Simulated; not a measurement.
# Fe4B4O12, PBE +U: a self-consistent calculation at fixed positions

Program: an electronic-structure code (development build), plane waves with its own PAW datasets. The cell is a known structure type with other elements put in, at an estimated volume. It was generated, and needn't be a real material.

## Input

Lengths are in Å, energies in eV and positions fractional. Keys for the starting density, mixing and convergence are left out.

```yaml
crystal:
  lattice:
    - [9.11155677, 0.0, 0.0]
    - [-2.27788969, 3.94542062, 0.0]
    - [0.0, -2.63027743, 4.7515773]
  atoms:
    - { symbol: Fe, position: [0.0, 0.0, 0.0], spin: 4.0 }
    - { symbol: Fe, position: [0.5, 0.0, 0.0], spin: 4.0 }
    - { symbol: Fe, position: [0.25, 0.0, 0.5], spin: -4.0 }
    - { symbol: Fe, position: [0.75, 0.0, 0.5], spin: -4.0 }
    - { symbol: B, position: [0.125, 0.5, 0.75] }
    - { symbol: B, position: [0.625, 0.5, 0.75] }
    - { symbol: B, position: [0.375, 0.5, 0.25] }
    - { symbol: B, position: [0.875, 0.5, 0.25] }
    - { symbol: O, position: [0.2632, 0.5, 0.75] }
    - { symbol: O, position: [0.7632, 0.5, 0.75] }
    - { symbol: O, position: [0.125, 0.7764, 0.75] }
    - { symbol: O, position: [0.625, 0.7764, 0.75] }
    - { symbol: O, position: [0.4868, 0.2236, 0.75] }
    - { symbol: O, position: [0.9868, 0.2236, 0.75] }
    - { symbol: O, position: [0.2368, 0.5, 0.25] }
    - { symbol: O, position: [0.7368, 0.5, 0.25] }
    - { symbol: O, position: [0.375, 0.2236, 0.25] }
    - { symbol: O, position: [0.875, 0.2236, 0.25] }
    - { symbol: O, position: [0.0132, 0.7764, 0.25] }
    - { symbol: O, position: [0.5132, 0.7764, 0.25] }
kpoints:
  mp_grid: { grid: [3, 5, 4], shift: [0.5, 0.5, 0.5] }
magnetization:
  spin_polarized: true
scf:
  occupations: { method: fermi_dirac }
hamiltonian:
  pseudopotentials: { kind: paw }
  xc: pbe
  hubbard:
    projectors: all-electron-ortho-atomic
    sites: [{ species: Fe, l: d, u: 2.14, j: 0.83 }]
basis:
  ecutwfc: 420
```

## Result

- Free energy: -25353.3355 eV per cell, -1267.6668 eV per atom (its zero depends on the PAW datasets)
- Energy extrapolated to zero smearing: -25353.3333 eV per cell
- Valence electrons: 148
- k-points at the start of the run: 30
- Spin: collinear
- Total spin moment of the cell: about 0.0 μB

Electrons near each atom are the smooth valence density's integral over a sphere (radii in Å: Fe 1.40, B 1.15, O 0.95). The spheres may overlap, only waves up to 11 Å⁻¹ are summed, and the values aren't ionic charges. The spin moments are the program's own, from other spheres that don't overlap.

| Atom | Electrons | Spin moment, μB |
|---|---|---|
| Fe 1 | 15.58 | 3.82 |
| Fe 2 | 15.58 | 3.82 |
| Fe 3 | 15.58 | -3.82 |
| Fe 4 | 15.58 | -3.82 |
| B 5 | 7.08 | 0.00 |
| B 6 | 7.08 | 0.00 |
| B 7 | 7.08 | 0.00 |
| B 8 | 7.08 | 0.00 |
| O 9 | 6.02 | 0.00 |
| O 10 | 6.02 | 0.00 |
| O 11 | 6.02 | 0.00 |
| O 12 | 6.02 | 0.00 |
| O 13 | 6.02 | 0.00 |
| O 14 | 6.02 | 0.00 |
| O 15 | 6.02 | 0.00 |
| O 16 | 6.02 | 0.00 |
| O 17 | 6.02 | 0.00 |
| O 18 | 6.02 | 0.00 |
| O 19 | 6.02 | 0.00 |
| O 20 | 6.02 | 0.00 |

Long-wave Fourier components of the smooth valence density, as its integral over the cell times exp(-iG·r), in electrons:

| h k l | d, Å | Re | Im |
|---|---|---|---|
| 0 1 0 | 3.452 | 28.9 | 0.00 |
| 2 -1 1 | 3.452 | 28.9 | 0.00 |
| 2 0 -1 | 3.452 | 28.9 | 0.00 |
| 2 -1 -1 | 2.645 | 56.5 | 0.00 |
| 2 0 1 | 2.645 | 56.5 | 0.00 |
| 0 1 -2 | 2.645 | 56.5 | 0.00 |
| 0 0 2 | 2.376 | -10.1 | 0.00 |
| 2 -2 1 | 2.278 | 21.9 | 0.00 |
| 2 1 -1 | 2.278 | 21.9 | 0.00 |
| 4 -1 0 | 2.278 | 21.9 | 0.00 |
| 2 -2 0 | 2.054 | -29.4 | 0.00 |
| 2 1 0 | 2.054 | 29.4 | 0.00 |
| 4 -1 -1 | 2.054 | 29.4 | 0.00 |
| 4 -1 1 | 2.054 | -29.4 | 0.00 |

This state isn't known to be the ground state.
